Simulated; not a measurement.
# CoCl2, PBE: a self-consistent calculation at fixed positions

Program: an electronic-structure code (development build), plane waves with its own PAW datasets. The cell is a known structure type with other elements put in, then strained and with its atoms displaced. It was generated, and needn't be a real material.

## Input

Lengths are in Å, energies in eV and positions fractional. Keys for the starting density, mixing and convergence are left out.

```yaml
crystal:
  lattice:
    - [-0.007148, -1.918521, 3.047294]
    - [0.900388, -1.519962, -3.000851]
    - [5.166588, 1.737565, 3.091678]
  atoms:
    - { symbol: Co, position: [0.982156, 0.942197, 0.007768] }
    - { symbol: Cl, position: [0.720322, 0.263261, 0.778193] }
    - { symbol: Cl, position: [0.257868, 0.707643, 0.221076] }
kpoints:
  mp_grid: { grid: [6, 6, 3], shift: [0.5, 0.5, 0.0] }
magnetization:
  spin_polarized: false
scf:
  occupations: { method: fermi_dirac }
hamiltonian:
  pseudopotentials: { kind: paw }
  xc: pbe
basis:
  ecutwfc: 420
```

## Result

- Free energy: -7286.1327 eV per cell, -2428.7109 eV per atom (its zero depends on the PAW datasets)
- Energy extrapolated to zero smearing: -7286.0412 eV per cell
- Valence electrons: 31
- k-points at the start of the run: 54
- Spin: not polarised

Electrons near each atom are the smooth valence density's integral over a sphere (radii in Å: Co 1.39, Cl 1.28). The spheres may overlap, only waves up to 11 Å⁻¹ are summed, and the values aren't ionic charges.

| Atom | Electrons |
|---|---|
| Co 1 | 16.48 |
| Cl 2 | 6.22 |
| Cl 3 | 6.21 |

Long-wave Fourier components of the smooth valence density, as its integral over the cell times exp(-iG·r), in electrons:

| h k l | d, Å | Re | Im |
|---|---|---|---|
| 0 0 1 | 5.862 | 17.5 | -0.73 |
| 1 0 0 | 3.100 | 11.8 | 1.37 |
| 1 -1 1 | 3.029 | 12.8 | -3.74 |
| 0 1 0 | 2.934 | 10.4 | 4.30 |
| 0 0 2 | 2.931 | 6.12 | -1.24 |
| 0 1 -1 | 2.917 | 4.66 | 4.39 |
| 1 0 1 | 2.894 | 5.72 | 0.32 |
| 1 -1 0 | 2.869 | 5.66 | -2.93 |
| 1 0 -1 | 2.608 | 16.7 | 2.22 |
| 1 -1 2 | 2.542 | 15.9 | -4.03 |
| 0 1 1 | 2.404 | 14.8 | 3.82 |
| 0 1 -2 | 2.377 | 8.94 | 4.83 |
| 1 -1 -1 | 2.281 | 8.50 | -2.11 |
| 1 0 2 | 2.277 | 9.60 | 0.07 |

This state isn't known to be the ground state.
